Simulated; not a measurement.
# ThSb, PBE: a self-consistent calculation at fixed positions

Program: an electronic-structure code (development build), plane waves with its own PAW datasets. The cell is a known structure type with other elements put in, then strained and with its atoms displaced. It was generated, and needn't be a real material.

## Input

Lengths are in Å, energies in eV and positions fractional. Keys for the starting density, mixing and convergence are left out.

```yaml
crystal:
  lattice:
    - [-0.020304, 3.323943, 3.299986]
    - [3.391998, -0.111266, 3.390949]
    - [3.240208, 3.263115, 0.040523]
  atoms:
    - { symbol: Th, position: [0.995139, 0.014931, 0.010459] }
    - { symbol: Sb, position: [0.469876, 0.495379, 0.533244] }
kpoints:
  mp_grid: { grid: [5, 5, 5], shift: [0.5, 0.5, 0.0] }
magnetization:
  spin_polarized: false
scf:
  occupations: { method: gaussian, width: 0.2461 }
  lower_state_search: "off"
hamiltonian:
  pseudopotentials: { kind: paw }
  xc: pbe
basis:
  ecutwfc: 420
```

## Result

- Free energy: -19719.6649 eV per cell, -9859.8324 eV per atom (its zero depends on the PAW datasets)
- Energy extrapolated to zero smearing: -19719.6322 eV per cell
- Valence electrons: 27
- k-points at the start of the run: 63
- Spin: not polarised

Electrons near each atom are the smooth valence density's integral over a sphere (radii in Å: Th 1.40, Sb 1.40). The spheres may overlap, only waves up to 11 Å⁻¹ are summed, and the values aren't ionic charges.

| Atom | Electrons |
|---|---|
| Th 1 | 8.41 |
| Sb 2 | 13.21 |

Long-wave Fourier components of the smooth valence density, as its integral over the cell times exp(-iG·r), in electrons:

| h k l | d, Å | Re | Im |
|---|---|---|---|
| 0 1 0 | 3.985 | -5.00 | -0.89 |
| 1 0 0 | 3.843 | -4.82 | -1.85 |
| 1 1 1 | 3.813 | -5.07 | -0.83 |
| 0 0 1 | 3.750 | -4.82 | 1.83 |
| 1 0 1 | 3.346 | 14.2 | -0.35 |
| 1 1 0 | 3.323 | 13.9 | 1.79 |
| 0 1 1 | 3.321 | 13.9 | -2.44 |
| 1 -1 0 | 2.420 | 9.38 | 1.43 |
| 1 2 1 | 2.396 | 9.26 | -0.20 |
| 0 1 -1 | 2.374 | 9.00 | 1.61 |
| 2 1 1 | 2.342 | 8.87 | 1.18 |
| 1 0 -1 | 2.305 | 8.24 | 2.85 |
| 1 1 2 | 2.299 | 8.61 | -1.73 |
| 1 -1 1 | 2.059 | -4.69 | 0.39 |

This state isn't known to be the ground state.
